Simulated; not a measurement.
# Sm2S2, PBE +U: a self-consistent calculation at fixed positions

Program: an electronic-structure code (development build), plane waves with its own PAW datasets. The cell matches entry 1537773 of the Crystallography Open Database, at 0.986 times its volume per atom.

## Input

Lengths are in Å, energies in eV and positions fractional. Keys for the starting density, mixing and convergence are left out.

```yaml
crystal:
  lattice:
    - [2.83620262, 5.67240524, 2.83620262]
    - [2.83620262, 0.0, 2.83620262]
    - [-2.83620262, 0.0, 2.83620262]
  atoms:
    - { symbol: Sm, position: [0.0, 0.5, 0.5], spin: 5.0 }
    - { symbol: Sm, position: [0.5, 0.5, 0.0], spin: 5.0 }
    - { symbol: S, position: [0.0, 0.0, 0.0], spin: 0.0 }
    - { symbol: S, position: [0.5, 0.0, 0.5], spin: 0.0 }
kpoints:
  mp_grid: { grid: [3, 6, 5], shift: [0.5, 0.0, 0.0] }
magnetization:
  spin_polarized: true
scf:
  occupations: { method: fermi_dirac }
hamiltonian:
  pseudopotentials: { kind: paw }
  xc: pbe
  hubbard:
    projectors: all-electron-ortho-atomic
    sites: [{ species: Sm, l: f, u_eff: 2.46 }]
basis:
  ecutwfc: 420
```

## Result

- Free energy: -18300.8478 eV per cell, -4575.2120 eV per atom (its zero depends on the PAW datasets)
- Energy extrapolated to zero smearing: -18300.8083 eV per cell
- Valence electrons: 44
- k-points at the start of the run: 24
- Spin: collinear
- Total spin moment of the cell: about 11.8 μB

Electrons near each atom are the smooth valence density's integral over a sphere (radii in Å: Sm 1.40, S 1.32). The spheres may overlap, only waves up to 11 Å⁻¹ are summed, and the values aren't ionic charges. The spin moments are the program's own, from other spheres that don't overlap.

| Atom | Electrons | Spin moment, μB |
|---|---|---|
| Sm 1 | 13.85 | 5.65 |
| Sm 2 | 13.85 | 5.65 |
| S 3 | 5.49 | -0.06 |
| S 4 | 5.49 | -0.06 |

Long-wave Fourier components of the smooth valence density, as its integral over the cell times exp(-iG·r), in electrons:

| h k l | d, Å | Re | Im |
|---|---|---|---|
| 0 1 0 | 3.275 | -12.8 | 0.00 |
| 1 0 1 | 3.275 | -12.8 | 0.00 |
| 1 0 -1 | 3.275 | -12.8 | 0.00 |
| 2 1 0 | 3.275 | -12.8 | 0.00 |
| 1 1 1 | 2.836 | 21.6 | 0.00 |
| 1 1 -1 | 2.836 | 21.6 | 0.00 |
| 2 0 0 | 2.836 | 21.6 | 0.00 |
| 3 1 1 | 2.006 | 12.0 | 0.00 |
| 3 1 -1 | 2.006 | 12.0 | 0.00 |
| 0 0 2 | 2.006 | 12.0 | 0.00 |
| 1 -1 1 | 2.006 | 12.0 | 0.00 |
| 1 -1 -1 | 2.006 | 12.0 | 0.00 |
| 2 2 0 | 2.006 | 12.0 | 0.00 |
| 0 1 2 | 1.710 | -7.17 | 0.00 |

This state isn't known to be the ground state. An open f shell has many self-consistent states, and a run often ends in a higher one.
